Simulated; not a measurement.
# B8Os6Sc2, r2SCAN: a self-consistent calculation at fixed positions

Program: an electronic-structure code (development build), plane waves with its own PAW datasets. The cell is disordered. It was generated, and needn't be a real material.

## Input

Lengths are in Å, energies in eV and positions fractional. Keys for the starting density, mixing and convergence are left out.

```yaml
crystal:
  lattice:
    - [5.651611, 0.46975, 0.367278]
    - [-0.240517, 5.520521, 0.411868]
    - [0.596059, 1.302075, 6.329681]
  atoms:
    - { symbol: B, position: [0.187561, 0.412624, 0.173128] }
    - { symbol: B, position: [0.746367, 0.852373, 0.293936] }
    - { symbol: Os, position: [0.818178, 0.262713, 0.226829] }
    - { symbol: Os, position: [0.51064, 0.053248, 0.06492] }
    - { symbol: Os, position: [0.494674, 0.585167, 0.248141] }
    - { symbol: Os, position: [0.734842, 0.948949, 0.604015] }
    - { symbol: B, position: [0.08739, 0.593766, 0.624594] }
    - { symbol: B, position: [0.257645, 0.894124, 0.91227] }
    - { symbol: Sc, position: [0.302824, 0.182592, 0.565916] }
    - { symbol: Sc, position: [0.464813, 0.54048, 0.842169] }
    - { symbol: B, position: [0.156796, 0.067895, 0.257909] }
    - { symbol: B, position: [0.985931, 0.98386, 0.066971] }
    - { symbol: B, position: [0.301269, 0.820623, 0.442153] }
    - { symbol: B, position: [0.124551, 0.716501, 0.238391] }
    - { symbol: Os, position: [0.868946, 0.261755, 0.791025] }
    - { symbol: Os, position: [0.913048, 0.676645, 0.92961] }
kpoints:
  mp_grid: { grid: [3, 4, 3], shift: [0.0, 0.0, 0.0] }
magnetization:
  spin_polarized: false
scf:
  occupations: { method: fermi_dirac, width: 0.0219 }
  lower_state_search: "off"
hamiltonian:
  pseudopotentials: { kind: paw }
  xc: r2scan
basis:
  ecutwfc: 500
```

## Result

- Free energy: -73910.0455 eV per cell, -4619.3778 eV per atom (its zero depends on the PAW datasets)
- Energy extrapolated to zero smearing: -73910.0366 eV per cell
- Valence electrons: 142
- k-points at the start of the run: 19
- Spin: not polarised

Electrons near each atom are the smooth valence density's integral over a sphere (radii in Å: B 1.15, Os 1.40, Sc 1.40). The spheres may overlap, only waves up to 11 Å⁻¹ are summed, and the values aren't ionic charges.

| Atom | Electrons |
|---|---|
| B 1 | 3.04 |
| B 2 | 3.09 |
| Os 3 | 15.34 |
| Os 4 | 15.20 |
| Os 5 | 15.38 |
| Os 6 | 14.98 |
| B 7 | 2.84 |
| B 8 | 2.92 |
| Sc 9 | 9.80 |
| Sc 10 | 9.86 |
| B 11 | 3.27 |
| B 12 | 3.50 |
| B 13 | 3.04 |
| B 14 | 3.01 |
| Os 15 | 15.11 |
| Os 16 | 15.13 |

Long-wave Fourier components of the smooth valence density, as its integral over the cell times exp(-iG·r), in electrons:

| h k l | d, Å | Re | Im |
|---|---|---|---|
| 0 0 1 | 6.165 | 17.2 | -1.97 |
| 1 0 0 | 5.599 | -6.45 | 23.2 |
| 0 1 0 | 5.338 | 5.02 | -6.88 |
| 0 1 1 | 4.699 | -9.71 | 7.27 |
| 1 0 1 | 4.535 | -3.43 | 19.9 |
| 1 -1 0 | 3.867 | -6.21 | 11.3 |
| 1 1 0 | 3.860 | 4.68 | 1.55 |
| 1 1 1 | 3.842 | -6.48 | -13.0 |
| 1 0 -1 | 3.841 | 5.72 | -6.49 |
| 0 1 -1 | 3.592 | -7.82 | 1.26 |
| 1 -1 -1 | 3.397 | -12.3 | -14.2 |
| 1 -1 1 | 3.167 | -10.5 | -8.30 |
| 0 0 2 | 3.083 | -11.9 | -6.36 |
| 0 1 2 | 3.041 | 8.75 | -11.1 |

This state isn't known to be the ground state.
